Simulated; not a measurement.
# Ni2Se2, LDA with spin-orbit coupling: a self-consistent calculation at fixed positions

Program: an electronic-structure code (development build), plane waves with its own PAW datasets. The cell is a known structure type with other elements put in, at an estimated volume, with no exact symmetry. It was generated, and needn't be a real material.

## Input

Lengths are in Å, energies in eV and positions fractional. Keys for the starting density, mixing and convergence are left out.

```yaml
crystal:
  lattice:
    - [1.885032, 3.233177, 0.014243]
    - [-1.837727, 3.205865, 0.013013]
    - [0.001791, 0.022916, 5.37888]
  atoms:
    - { symbol: Ni, position: [0.953354, 0.054823, 0.976194], spin: 1.42, spin_axis: [0.0, 0.0, 1.0] }
    - { symbol: Ni, position: [0.997548, 0.076391, 0.461293], spin: 1.42, spin_axis: [0.86603, 0.0, -0.5] }
    - { symbol: Se, position: [0.297947, 0.308567, 0.265768] }
    - { symbol: Se, position: [0.651705, 0.67943, 0.723664] }
kpoints:
  mp_grid: { grid: [6, 6, 4], shift: [0.0, 0.0, 0.5] }
magnetization:
  noncollinear: true
  spin_orbit: true
scf:
  occupations: { method: fermi_dirac }
hamiltonian:
  pseudopotentials: { kind: paw_fr }
  xc: lda
basis:
  ecutwfc: 420
```

## Result

The moments were held by a constraint that the input above leaves out: spin_locking {"lock_directions": true}.

- Free energy: -22314.3460 eV per cell, -5578.5865 eV per atom (its zero depends on the PAW datasets)
- Energy extrapolated to zero smearing: -22314.2985 eV per cell
- Valence electrons: 68
- k-points at the start of the run: 144
- Spin: spinor wavefunctions, with every site's spin moment under 0.01 μB

Electrons near each atom are the smooth valence density's integral over a sphere (radii in Å: Ni 1.38, Se 1.40). The spheres may overlap, only waves up to 11 Å⁻¹ are summed, and the values aren't ionic charges.

| Atom | Electrons |
|---|---|
| Ni 1 | 17.58 |
| Ni 2 | 18.15 |
| Se 3 | 15.41 |
| Se 4 | 15.06 |

Long-wave Fourier components of the smooth valence density, as its integral over the cell times exp(-iG·r), in electrons:

| h k l | d, Å | Re | Im |
|---|---|---|---|
| 0 0 1 | 5.379 | -3.36 | -1.62 |
| 1 0 0 | 3.243 | 17.6 | 2.68 |
| 1 1 0 | 3.219 | 12.2 | -9.93 |
| 0 1 0 | 3.202 | 16.7 | -11.6 |
| 1 0 1 | 2.783 | -17.6 | -0.98 |
| 1 1 1 | 2.773 | 17.1 | 8.11 |
| 1 0 -1 | 2.772 | 19.5 | 7.29 |
| 0 1 1 | 2.756 | -17.4 | -0.71 |
| 1 1 -1 | 2.752 | -10.6 | 3.70 |
| 0 1 -1 | 2.747 | 21.4 | 2.55 |
| 0 0 2 | 2.689 | 4.26 | 8.56 |
| 1 0 2 | 2.075 | 28.8 | 13.6 |
| 1 1 2 | 2.073 | 27.9 | 4.60 |
| 1 0 -2 | 2.065 | 23.4 | -4.71 |
